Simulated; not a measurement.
# Sn2Yb2Cl12, r2SCAN: a self-consistent calculation at fixed positions

Program: an electronic-structure code (development build), plane waves with its own PAW datasets. The cell is a known structure type with other elements put in, then strained and with its atoms displaced. It was generated, and needn't be a real material.

## Input

Lengths are in Å, energies in eV and positions fractional. Keys for the starting density, mixing and convergence are left out.

```yaml
crystal:
  lattice:
    - [7.978121, 0.017396, -0.027405]
    - [0.013813, 6.410893, 0.174002]
    - [-3.490532, 0.203769, 8.03562]
  atoms:
    - { symbol: Sn, position: [0.750457, 0.02623, 0.250286] }
    - { symbol: Sn, position: [0.247615, 0.959268, 0.754698] }
    - { symbol: Yb, position: [0.743741, 0.474167, 0.741314] }
    - { symbol: Yb, position: [0.271624, 0.489894, 0.250193] }
    - { symbol: Cl, position: [0.6685, 0.196206, 0.918686] }
    - { symbol: Cl, position: [0.811446, 0.214172, 0.589665] }
    - { symbol: Cl, position: [0.323711, 0.800465, 0.095889] }
    - { symbol: Cl, position: [0.18354, 0.835979, 0.416653] }
    - { symbol: Cl, position: [0.920606, 0.67574, 0.024141] }
    - { symbol: Cl, position: [0.577113, 0.691823, 0.477114] }
    - { symbol: Cl, position: [0.08269, 0.285897, 0.964283] }
    - { symbol: Cl, position: [0.418016, 0.308541, 0.534263] }
    - { symbol: Cl, position: [0.497507, 0.676816, 0.794737] }
    - { symbol: Cl, position: [0.983611, 0.675596, 0.679715] }
    - { symbol: Cl, position: [0.495431, 0.302212, 0.198841] }
    - { symbol: Cl, position: [0.015894, 0.294615, 0.305089] }
kpoints:
  mp_grid: { grid: [3, 3, 3], shift: [0.5, 0.0, 0.0] }
magnetization:
  spin_polarized: false
scf:
  occupations: { method: cold, width: 0.0605 }
  lower_state_search: standard
hamiltonian:
  pseudopotentials: { kind: paw }
  xc: r2scan
basis:
  ecutwfc: 500
```

## Result

- Free energy: -52711.4142 eV per cell, -3294.4634 eV per atom (its zero depends on the PAW datasets)
- Energy extrapolated to zero smearing: -52711.4163 eV per cell
- Valence electrons: 160
- k-points at the start of the run: 14
- Spin: not polarised

Electrons near each atom are the smooth valence density's integral over a sphere (radii in Å: Sn 1.40, Yb 1.40, Cl 1.28). The spheres may overlap, only waves up to 11 Å⁻¹ are summed, and the values aren't ionic charges.

| Atom | Electrons |
|---|---|
| Sn 1 | 11.84 |
| Sn 2 | 11.81 |
| Yb 3 | 22.18 |
| Yb 4 | 22.11 |
| Cl 5 | 6.23 |
| Cl 6 | 6.26 |
| Cl 7 | 6.23 |
| Cl 8 | 6.12 |
| Cl 9 | 6.16 |
| Cl 10 | 6.23 |
| Cl 11 | 6.17 |
| Cl 12 | 6.25 |
| Cl 13 | 6.25 |
| Cl 14 | 6.23 |
| Cl 15 | 6.33 |
| Cl 16 | 6.22 |

Long-wave Fourier components of the smooth valence density, as its integral over the cell times exp(-iG·r), in electrons:

| h k l | d, Å | Re | Im |
|---|---|---|---|
| 0 0 1 | 8.015 | -2.10 | 0.46 |
| 1 0 0 | 7.305 | -4.67 | -0.41 |
| 1 0 -1 | 6.972 | 33.7 | -3.43 |
| 0 1 0 | 6.404 | -28.6 | -5.63 |
| 0 1 1 | 5.139 | -5.67 | -2.89 |
| 0 1 -1 | 4.878 | 8.48 | 1.77 |
| 1 1 0 | 4.877 | 17.9 | -1.70 |
| 1 -1 -1 | 4.770 | -62.8 | 8.83 |
| 1 -1 0 | 4.756 | -9.56 | -1.56 |
| 1 1 -1 | 4.665 | -61.9 | -1.51 |
| 1 0 1 | 4.562 | -24.0 | 0.56 |
| 1 0 -2 | 4.322 | 0.38 | -0.37 |
| 0 0 2 | 4.007 | -44.9 | -2.90 |
| 2 0 -1 | 3.982 | -4.92 | 0.07 |

This state isn't known to be the ground state.
